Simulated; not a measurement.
# NiMn, PBE: a self-consistent calculation at fixed positions

Program: an electronic-structure code (development build), plane waves with its own PAW datasets. The cell is a known structure type with other elements put in, at an estimated volume, with no exact symmetry. It was generated, and needn't be a real material.

## Input

Lengths are in Å, energies in eV and positions fractional. Keys for the starting density, mixing and convergence are left out.

```yaml
crystal:
  lattice:
    - [2.697292, -0.011932, -0.010891]
    - [-0.011932, 2.686284, -0.009647]
    - [-0.014564, -0.012899, 3.589226]
  atoms:
    - { symbol: Ni, position: [0.502873, 0.506937, 0.495005], spin: 1.85, spin_axis: [0.0, 0.0, 1.0] }
    - { symbol: Mn, position: [0.031209, 0.93454, 0.972563], spin: 4.16, spin_axis: [0.64071, 0.0, -0.76778] }
kpoints:
  mp_grid: { grid: [7, 7, 5], shift: [0.0, 0.5, 0.0] }
magnetization:
  noncollinear: true
  spin_orbit: false
scf:
  occupations: { method: gaussian, width: 0.1175 }
hamiltonian:
  pseudopotentials: { kind: paw }
  xc: pbe
basis:
  ecutwfc: 420
```

## Result

The moments were held by a constraint that the input above leaves out: spin_locking {"lock_directions": true}.

- Free energy: -9738.1964 eV per cell, -4869.0982 eV per atom (its zero depends on the PAW datasets)
- Energy extrapolated to zero smearing: -9738.1839 eV per cell
- Valence electrons: 33
- k-points at the start of the run: 123
- Spin: spinor wavefunctions
- Total spin moment of the cell: about (2.3, 0.0, -2.7) μB

Electrons near each atom are the smooth valence density's integral over a sphere (radii in Å: Ni 1.38, Mn 1.40). The spheres may overlap, only waves up to 11 Å⁻¹ are summed, and the values aren't ionic charges. The spin moments are the program's own, under a smooth weight round each atom that overlaps its neighbours', so an atom can show some of a neighbour's spin and they needn't add up to the total.

| Atom | Electrons | Spin moment (x, y, z), μB |
|---|---|---|
| Ni 1 | 17.75 | 0.04, 0.00, -0.05 |
| Mn 2 | 14.44 | 2.08, 0.00, -2.50 |

Long-wave Fourier components of the smooth valence density, as the integral over the cell of the density times exp(-iG·r), in electrons:

| h k l | d, Å | Re | Im |
|---|---|---|---|
| 0 0 1 | 3.589 | -3.42 | 1.51 |
| 1 0 0 | 2.697 | -3.40 | -1.66 |
| 0 1 0 | 2.686 | -4.00 | 4.43 |
| 1 0 -1 | 2.165 | 18.6 | -3.45 |
| 0 1 -1 | 2.158 | 18.9 | 1.08 |
| 1 0 1 | 2.148 | 19.0 | -0.05 |
| 0 1 1 | 2.143 | 17.7 | 4.27 |
| 1 -1 0 | 1.912 | 15.9 | -3.82 |
| 1 1 0 | 1.895 | 16.9 | 0.90 |
| 0 0 2 | 1.794 | 15.7 | 2.84 |
| 1 -1 -1 | 1.688 | -4.50 | -4.30 |
| 1 -1 1 | 1.687 | -3.28 | -3.12 |
| 1 1 -1 | 1.683 | -2.68 | 1.10 |
| 1 1 1 | 1.668 | -3.15 | 2.57 |
